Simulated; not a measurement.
# Li2S, a composed functional: a self-consistent calculation at fixed positions

Program: an electronic-structure code (development build), plane waves with its own PAW datasets. The cell is a known structure type with other elements put in, at an estimated volume. It was generated, and needn't be a real material.

## Input

Lengths are in Å, energies in eV and positions fractional. Keys for the starting density, mixing and convergence are left out.

```yaml
crystal:
  lattice:
    - [0.0, 2.897517, 2.897517]
    - [2.897517, 0.0, 2.897517]
    - [2.897517, 2.897517, 0.0]
  atoms:
    - { symbol: Li, position: [0.25, 0.25, 0.25] }
    - { symbol: Li, position: [0.75, 0.75, 0.75] }
    - { symbol: S, position: [0.0, 0.0, 0.0] }
kpoints:
  mp_grid: { grid: [5, 5, 5], shift: [0.0, 0.0, 0.0] }
magnetization:
  spin_polarized: false
scf:
  occupations: { method: fermi_dirac }
  lower_state_search: "off"
hamiltonian:
  pseudopotentials: { kind: paw }
  xc:
    exchange: { pbe: { weight: 1.0, kappa: 1.208, mu: 0.1909 } }
    correlation: { pbe: { weight: 1.0, beta: 0.0353 } }
basis:
  ecutwfc: 420
```

## Result

- Free energy: -1317.2743 eV per cell, -439.0914 eV per atom (its zero depends on the PAW datasets)
- Energy extrapolated to zero smearing: -1317.2743 eV per cell
- Valence electrons: 12
- k-points at the start of the run: 10
- Spin: not polarised

Electrons near each atom are the smooth valence density's integral over a sphere (radii in Å: Li 1.40, S 1.32). The spheres may overlap, only waves up to 11 Å⁻¹ are summed, and the values aren't ionic charges.

| Atom | Electrons |
|---|---|
| Li 1 | 2.79 |
| Li 2 | 2.79 |
| S 3 | 5.41 |

Long-wave Fourier components of the smooth valence density, as its integral over the cell times exp(-iG·r), in electrons:

| h k l | d, Å | Re | Im |
|---|---|---|---|
| 0 1 0 | 3.346 | 3.24 | 0.00 |
| 1 0 0 | 3.346 | 3.24 | 0.00 |
| 1 1 1 | 3.346 | 3.24 | 0.00 |
| 0 0 1 | 3.346 | 3.24 | 0.00 |
| 0 1 1 | 2.897 | -1.10 | 0.00 |
| 1 0 1 | 2.897 | -1.10 | 0.00 |
| 1 1 0 | 2.897 | -1.10 | 0.00 |
| 1 2 1 | 2.049 | 3.88 | 0.00 |
| 2 1 1 | 2.049 | 3.88 | 0.00 |
| 0 1 -1 | 2.049 | 3.88 | 0.00 |
| 1 0 -1 | 2.049 | 3.88 | 0.00 |
| 1 1 2 | 2.049 | 3.88 | 0.00 |
| 1 -1 0 | 2.049 | 3.88 | 0.00 |
| 0 2 1 | 1.747 | 0.27 | 0.00 |

This state isn't known to be the ground state.
